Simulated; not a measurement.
# B4As2Fe10, PBE: a self-consistent calculation at fixed positions

Program: an electronic-structure code (development build), plane waves with its own PAW datasets. The cell is a known structure type with other elements put in, then strained and with its atoms displaced. It was generated, and needn't be a real material.

## Input

Lengths are in Å, energies in eV and positions fractional. Keys for the starting density, mixing and convergence are left out.

```yaml
crystal:
  lattice:
    - [0.011785, 5.552293, -0.007579]
    - [5.604048, 0.011785, 0.006658]
    - [2.801643, 2.789181, -5.275214]
  atoms:
    - { symbol: B, position: [0.874754, 0.401188, 4.0e-05] }
    - { symbol: B, position: [0.389104, 0.138666, 0.98424] }
    - { symbol: B, position: [0.115046, 0.625166, 0.993927] }
    - { symbol: B, position: [0.609208, 0.856294, 0.008982] }
    - { symbol: As, position: [0.244984, 0.250289, 0.520647] }
    - { symbol: As, position: [0.752297, 0.773282, 0.501247] }
    - { symbol: Fe, position: [0.995081, 0.984695, 0.002893] }
    - { symbol: Fe, position: [0.498194, 0.526187, 0.986793] }
    - { symbol: Fe, position: [0.774891, 0.30889, 0.721156] }
    - { symbol: Fe, position: [0.327784, 0.461386, 0.706023] }
    - { symbol: Fe, position: [0.487332, 0.998195, 0.705063] }
    - { symbol: Fe, position: [0.959031, 0.818123, 0.735672] }
    - { symbol: Fe, position: [0.682743, 0.501726, 0.283961] }
    - { symbol: Fe, position: [0.187621, 0.677663, 0.300125] }
    - { symbol: Fe, position: [0.043421, 0.185209, 0.284843] }
    - { symbol: Fe, position: [0.530491, 0.029556, 0.257405] }
kpoints:
  mp_grid: { grid: [4, 4, 4], shift: [0.5, 0.0, 0.5] }
magnetization:
  spin_polarized: false
scf:
  occupations: { method: gaussian, width: 0.1114 }
  lower_state_search: "off"
hamiltonian:
  pseudopotentials: { kind: paw }
  xc: pbe
basis:
  ecutwfc: 420
```

## Result

- Free energy: -55140.9744 eV per cell, -3446.3109 eV per atom (its zero depends on the PAW datasets)
- Energy extrapolated to zero smearing: -55140.8939 eV per cell
- Valence electrons: 202
- k-points at the start of the run: 32
- Spin: not polarised

Electrons near each atom are the smooth valence density's integral over a sphere (radii in Å: B 1.15, As 1.40, Fe 1.40). The spheres may overlap, only waves up to 11 Å⁻¹ are summed, and the values aren't ionic charges.

| Atom | Electrons |
|---|---|
| B 1 | 3.04 |
| B 2 | 3.15 |
| B 3 | 3.06 |
| B 4 | 3.15 |
| As 5 | 14.99 |
| As 6 | 14.82 |
| Fe 7 | 16.26 |
| Fe 8 | 16.44 |
| Fe 9 | 16.19 |
| Fe 10 | 16.26 |
| Fe 11 | 16.30 |
| Fe 12 | 16.34 |
| Fe 13 | 16.23 |
| Fe 14 | 16.06 |
| Fe 15 | 16.10 |
| Fe 16 | 16.09 |

Long-wave Fourier components of the smooth valence density, as its integral over the cell times exp(-iG·r), in electrons:

| h k l | d, Å | Re | Im |
|---|---|---|---|
| 0 0 1 | 5.275 | -10.8 | 2.86 |
| 0 1 0 | 4.954 | 1.68 | -2.40 |
| 0 1 1 | 4.944 | 2.78 | 5.26 |
| 1 0 1 | 4.919 | -2.58 | -1.26 |
| 1 0 0 | 4.908 | -5.10 | 2.99 |
| 1 1 1 | 3.953 | 14.0 | -2.84 |
| 1 -1 0 | 3.936 | 24.1 | -1.95 |
| 1 1 2 | 3.163 | 3.95 | 6.50 |
| 1 1 0 | 3.163 | 6.05 | 7.83 |
| 1 -1 1 | 3.160 | 7.16 | 3.78 |
| 1 -1 -1 | 3.149 | 0.82 | -7.05 |
| 0 1 -1 | 2.982 | -0.39 | 3.96 |
| 0 1 2 | 2.975 | -7.71 | 1.89 |
| 1 0 2 | 2.974 | 3.84 | 4.43 |

This state isn't known to be the ground state.
